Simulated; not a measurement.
# Mg3Au3Gd3, r2SCAN: a self-consistent calculation at fixed positions

Program: an electronic-structure code (development build), plane waves with its own PAW datasets. The cell matches entry 1510159 of the Crystallography Open Database, at 1.032 times its volume per atom.

## Input

Lengths are in Å, energies in eV and positions fractional. Keys for the starting density, mixing and convergence are left out.

```yaml
crystal:
  lattice:
    - [3.821353, 6.618778, 0.0]
    - [-3.821353, 6.618778, 0.0]
    - [0.0, 0.0, 4.170595]
  atoms:
    - { symbol: Mg, position: [0.754, 0.246, 0.5] }
    - { symbol: Mg, position: [0.246, 0.0, 0.5] }
    - { symbol: Mg, position: [0.0, 0.754, 0.5] }
    - { symbol: Au, position: [0.0, 0.0, 0.0] }
    - { symbol: Au, position: [0.3333, 0.3334, 0.5] }
    - { symbol: Au, position: [0.6667, 0.6666, 0.5] }
    - { symbol: Gd, position: [0.4125, 0.5875, 0.0] }
    - { symbol: Gd, position: [0.5875, 0.0, 0.0] }
    - { symbol: Gd, position: [0.0, 0.4125, 0.0] }
kpoints:
  mp_grid: { grid: [3, 3, 4], shift: [0.0, 0.0, 0.0] }
magnetization:
  spin_polarized: false
scf:
  occupations: { method: fermi_dirac, width: 0.0162 }
  lower_state_search: standard
hamiltonian:
  pseudopotentials: { kind: paw }
  xc: r2scan
basis:
  ecutwfc: 500
```

## Result

- Free energy: -73290.9171 eV per cell, -8143.4352 eV per atom (its zero depends on the PAW datasets)
- Energy extrapolated to zero smearing: -73290.9124 eV per cell
- Valence electrons: 141
- k-points at the start of the run: 19 (the crystal's symmetry wasn't imposed)
- Spin: not polarised

Electrons near each atom are the smooth valence density's integral over a sphere (radii in Å: Mg 1.40, Au 1.40, Gd 1.40). The spheres may overlap, only waves up to 11 Å⁻¹ are summed, and the values aren't ionic charges.

| Atom | Electrons |
|---|---|
| Mg 1 | 8.99 |
| Mg 2 | 8.99 |
| Mg 3 | 8.99 |
| Au 4 | 17.97 |
| Au 5 | 17.95 |
| Au 6 | 17.95 |
| Gd 7 | 15.82 |
| Gd 8 | 15.82 |
| Gd 9 | 15.82 |

Long-wave Fourier components of the smooth valence density, as its integral over the cell times exp(-iG·r), in electrons:

| h k l | d, Å | Re | Im |
|---|---|---|---|
| 1 1 0 | 6.619 | -1.49 | 0.00 |
| 1 0 0 | 6.619 | -1.49 | 0.00 |
| 0 1 0 | 6.619 | -1.51 | 0.00 |
| 0 0 1 | 4.171 | 0.50 | 0.00 |
| 2 1 0 | 3.821 | 18.9 | -8.95 |
| 1 2 0 | 3.821 | 18.9 | 8.95 |
| 1 -1 0 | 3.821 | 18.9 | 8.95 |
| 1 1 1 | 3.529 | 10.3 | 0.00 |
| 1 1 -1 | 3.529 | 10.3 | 0.00 |
| 1 0 1 | 3.529 | 10.3 | 0.00 |
| 1 0 -1 | 3.529 | 10.3 | 0.00 |
| 0 1 1 | 3.529 | 10.3 | 0.00 |
| 0 1 -1 | 3.529 | 10.3 | 0.00 |
| 2 2 0 | 3.309 | 14.4 | 0.00 |

This state isn't known to be the ground state.
